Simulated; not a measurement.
# UO2F2, PBEsol: a self-consistent calculation at fixed positions

Program: an electronic-structure code (development build), plane waves with its own PAW datasets. The cell matches entry 9009152 of the Crystallography Open Database, at 1.000 times its volume per atom.

## Input

Lengths are in Å, energies in eV and positions fractional. Keys for the starting density, mixing and convergence are left out.

```yaml
crystal:
  lattice:
    - [2.103, 1.21417, 5.23067]
    - [-2.103, 1.21417, 5.23067]
    - [0.0, -2.42834, 5.23067]
  atoms:
    - { symbol: U, position: [0.0, 0.0, 0.0] }
    - { symbol: O, position: [0.122, 0.122, 0.122] }
    - { symbol: O, position: [0.878, 0.878, 0.878] }
    - { symbol: F, position: [0.294, 0.294, 0.294] }
    - { symbol: F, position: [0.706, 0.706, 0.706] }
kpoints:
  mp_grid: { grid: [5, 5, 5], shift: [0.0, 0.0, 0.0] }
magnetization:
  spin_polarized: false
scf:
  occupations: { method: fermi_dirac }
  lower_state_search: "off"
hamiltonian:
  pseudopotentials: { kind: paw }
  xc: pbesol
basis:
  ecutwfc: 420
```

## Result

- Free energy: -16632.2493 eV per cell, -3326.4499 eV per atom (its zero depends on the PAW datasets)
- Energy extrapolated to zero smearing: -16632.2485 eV per cell
- Valence electrons: 40
- k-points at the start of the run: 19
- Spin: not polarised

Electrons near each atom are the smooth valence density's integral over a sphere (radii in Å: U 1.40, O 0.95, F 0.96). The spheres may overlap, only waves up to 11 Å⁻¹ are summed, and the values aren't ionic charges.

| Atom | Electrons |
|---|---|
| U 1 | 11.32 |
| O 2 | 5.59 |
| O 3 | 5.59 |
| F 4 | 6.66 |
| F 5 | 6.66 |

Long-wave Fourier components of the smooth valence density, as the integral over the cell of the density times exp(-iG·r), in electrons:

| h k l | d, Å | Re | Im |
|---|---|---|---|
| 1 1 1 | 5.231 | 11.7 | 0.00 |
| 1 0 0 | 3.548 | 10.7 | 0.00 |
| 0 0 1 | 3.548 | 10.7 | 0.00 |
| 0 1 0 | 3.548 | 10.7 | 0.00 |
| 1 0 1 | 3.304 | -3.08 | 0.00 |
| 0 1 1 | 3.304 | -3.08 | 0.00 |
| 1 1 0 | 3.304 | -3.08 | 0.00 |
| 2 1 1 | 2.669 | 0.84 | 0.00 |
| 1 1 2 | 2.669 | 0.84 | 0.00 |
| 1 2 1 | 2.669 | 0.84 | 0.00 |
| 2 2 2 | 2.615 | 3.88 | 0.00 |
| 2 1 2 | 2.378 | -11.6 | 0.00 |
| 1 2 2 | 2.378 | -11.6 | 0.00 |
| 2 2 1 | 2.378 | -11.6 | 0.00 |

This state isn't known to be the ground state.
